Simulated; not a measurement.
# Eu4CdZn3As6, r2SCAN: a self-consistent calculation at fixed positions

Program: an electronic-structure code (development build), plane waves with its own PAW datasets. The cell is a crystal's, with a point defect. It was generated, and needn't be a real material.

## Input

Lengths are in Å, energies in eV and positions fractional. Keys for the starting density, mixing and convergence are left out.

```yaml
crystal:
  lattice:
    - [-0.028625, 4.150894, -0.057002]
    - [8.116838, -2.129373, 0.029741]
    - [-0.97675, 2.209639, -9.770023]
  atoms:
    - { symbol: Eu, position: [0.249178, 0.871604, 0.330542] }
    - { symbol: Eu, position: [0.721043, 0.133697, 0.649979] }
    - { symbol: Eu, position: [0.373936, 0.728657, 0.94802] }
    - { symbol: Eu, position: [0.603043, 0.258078, 0.050583] }
    - { symbol: Cd, position: [0.091212, 0.762755, 0.675776] }
    - { symbol: Zn, position: [0.94355, 0.236257, 0.322045] }
    - { symbol: Zn, position: [0.448748, 0.483806, 0.658591] }
    - { symbol: Zn, position: [0.6131, 0.554489, 0.34997] }
    - { symbol: As, position: [0.079305, 0.030933, 0.864238] }
    - { symbol: As, position: [0.955746, 0.978847, 0.131385] }
    - { symbol: As, position: [0.179797, 0.511679, 0.208975] }
    - { symbol: As, position: [0.87641, 0.505086, 0.804642] }
    - { symbol: As, position: [0.423269, 0.242884, 0.467018] }
    - { symbol: As, position: [0.639565, 0.763938, 0.551656] }
kpoints:
  mp_grid: { grid: [5, 3, 2], shift: [0.0, 0.5, 0.0] }
magnetization:
  spin_polarized: false
scf:
  occupations: { method: fermi_dirac }
  lower_state_search: standard
hamiltonian:
  pseudopotentials: { kind: paw }
  xc: r2scan
basis:
  ecutwfc: 500
```

## Result

- Free energy: -82535.6485 eV per cell, -5895.4035 eV per atom (its zero depends on the PAW datasets)
- Energy extrapolated to zero smearing: -82535.3991 eV per cell
- Valence electrons: 214
- k-points at the start of the run: 16
- Spin: not polarised

Electrons near each atom are the smooth valence density's integral over a sphere (radii in Å: Eu 1.40, Cd 1.40, Zn 1.40, As 1.40). The spheres may overlap, only waves up to 11 Å⁻¹ are summed, and the values aren't ionic charges.

| Atom | Electrons |
|---|---|
| Eu 1 | 14.73 |
| Eu 2 | 14.74 |
| Eu 3 | 14.70 |
| Eu 4 | 14.68 |
| Cd 5 | 19.12 |
| Zn 6 | 11.33 |
| Zn 7 | 11.32 |
| Zn 8 | 11.28 |
| As 9 | 14.11 |
| As 10 | 14.14 |
| As 11 | 14.24 |
| As 12 | 14.31 |
| As 13 | 14.30 |
| As 14 | 14.50 |

Long-wave Fourier components of the smooth valence density, as its integral over the cell times exp(-iG·r), in electrons:

| h k l | d, Å | Re | Im |
|---|---|---|---|
| 0 0 1 | 9.739 | -13.5 | 7.70 |
| 0 1 0 | 8.063 | 0.28 | 10.2 |
| 0 1 -1 | 6.534 | 22.4 | -2.43 |
| 0 1 1 | 5.931 | -10.2 | -4.29 |
| 0 0 2 | 4.869 | -15.8 | -7.08 |
| 0 1 -2 | 4.362 | 13.7 | -4.80 |
| 0 2 0 | 4.031 | -10.6 | -8.14 |
| 0 1 2 | 3.998 | 17.3 | -12.1 |
| 1 -1 1 | 3.986 | 4.22 | -1.09 |
| 1 0 1 | 3.927 | 7.64 | -4.01 |
| 1 0 0 | 3.925 | 3.21 | -4.62 |
| 1 -1 0 | 3.907 | -1.65 | -10.8 |
| 0 2 -1 | 3.861 | 10.4 | 4.57 |
| 0 2 1 | 3.602 | 38.1 | -6.26 |

This state isn't known to be the ground state.
